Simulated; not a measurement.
# Zn2CuGa2O8, a composed functional: a self-consistent calculation at fixed positions

Program: an electronic-structure code (development build), plane waves with its own PAW datasets. The cell is a known structure type with other elements put in, at an estimated volume. It was generated, and needn't be a real material.

## Input

Lengths are in Å, energies in eV and positions fractional. Keys for the starting density, mixing and convergence are left out.

```yaml
crystal:
  lattice:
    - [4.956949, 0.0, 0.0]
    - [0.458552, 6.557547, 0.0]
    - [-1.975203, -1.716098, 4.449071]
  atoms:
    - { symbol: Zn, position: [0.2285, 0.1858, 0.7347] }
    - { symbol: Zn, position: [0.7715, 0.8142, 0.2653] }
    - { symbol: Cu, position: [0.5, 0.5, 0.5] }
    - { symbol: Ga, position: [0.8652, 0.275, 0.1384] }
    - { symbol: Ga, position: [0.1348, 0.725, 0.8616] }
    - { symbol: O, position: [0.1774, 0.3353, 0.1255] }
    - { symbol: O, position: [0.8226, 0.6647, 0.8745] }
    - { symbol: O, position: [0.9097, 0.1217, 0.3352] }
    - { symbol: O, position: [0.0903, 0.8783, 0.6648] }
    - { symbol: O, position: [0.6455, 0.1573, 0.8019] }
    - { symbol: O, position: [0.3545, 0.8427, 0.1981] }
    - { symbol: O, position: [0.728, 0.5055, 0.292] }
    - { symbol: O, position: [0.272, 0.4945, 0.708] }
kpoints:
  mp_grid: { grid: [4, 3, 4], shift: [0.0, 0.5, 0.5] }
magnetization:
  spin_polarized: false
scf:
  occupations: { method: fermi_dirac }
  lower_state_search: "off"
hamiltonian:
  pseudopotentials: { kind: paw }
  xc:
    exchange: { pbe: { weight: 1.0, kappa: 1.012, mu: 0.1964 } }
    correlation: pbesol
basis:
  ecutwfc: 420
```

## Result

- Free energy: -25341.1472 eV per cell, -1949.3190 eV per atom (its zero depends on the PAW datasets)
- Energy extrapolated to zero smearing: -25340.9515 eV per cell
- Valence electrons: 117
- k-points at the start of the run: 24
- Spin: not polarised

Electrons near each atom are the smooth valence density's integral over a sphere (radii in Å: Zn 1.40, Cu 1.40, Ga 1.40, O 0.95). The spheres may overlap, only waves up to 11 Å⁻¹ are summed, and the values aren't ionic charges.

| Atom | Electrons |
|---|---|
| Zn 1 | 11.71 |
| Zn 2 | 11.71 |
| Cu 3 | 19.22 |
| Ga 4 | 16.09 |
| Ga 5 | 16.09 |
| O 6 | 5.77 |
| O 7 | 5.77 |
| O 8 | 5.80 |
| O 9 | 5.80 |
| O 10 | 5.76 |
| O 11 | 5.76 |
| O 12 | 5.77 |
| O 13 | 5.77 |

Long-wave Fourier components of the smooth valence density, as its integral over the cell times exp(-iG·r), in electrons:

| h k l | d, Å | Re | Im |
|---|---|---|---|
| 0 1 0 | 6.118 | -15.3 | 0.00 |
| 1 0 0 | 4.566 | 5.98 | 0.00 |
| 0 0 1 | 4.449 | -1.93 | 0.00 |
| 0 1 -1 | 4.437 | 12.3 | 0.00 |
| 1 0 -1 | 4.060 | -9.15 | 0.00 |
| 1 1 -1 | 3.877 | 4.94 | 0.00 |
| 1 -1 0 | 3.804 | 16.2 | 0.00 |
| 1 1 0 | 3.529 | 16.2 | 0.00 |
| 0 1 1 | 3.106 | 7.60 | 0.00 |
| 0 2 -1 | 3.094 | -53.0 | 0.00 |
| 0 2 0 | 3.059 | -12.9 | 0.00 |
| 1 -1 -1 | 3.039 | -43.5 | 0.00 |
| 1 2 -1 | 2.819 | 20.4 | 0.00 |
| 1 -1 1 | 2.763 | -9.44 | 0.00 |

This state isn't known to be the ground state.
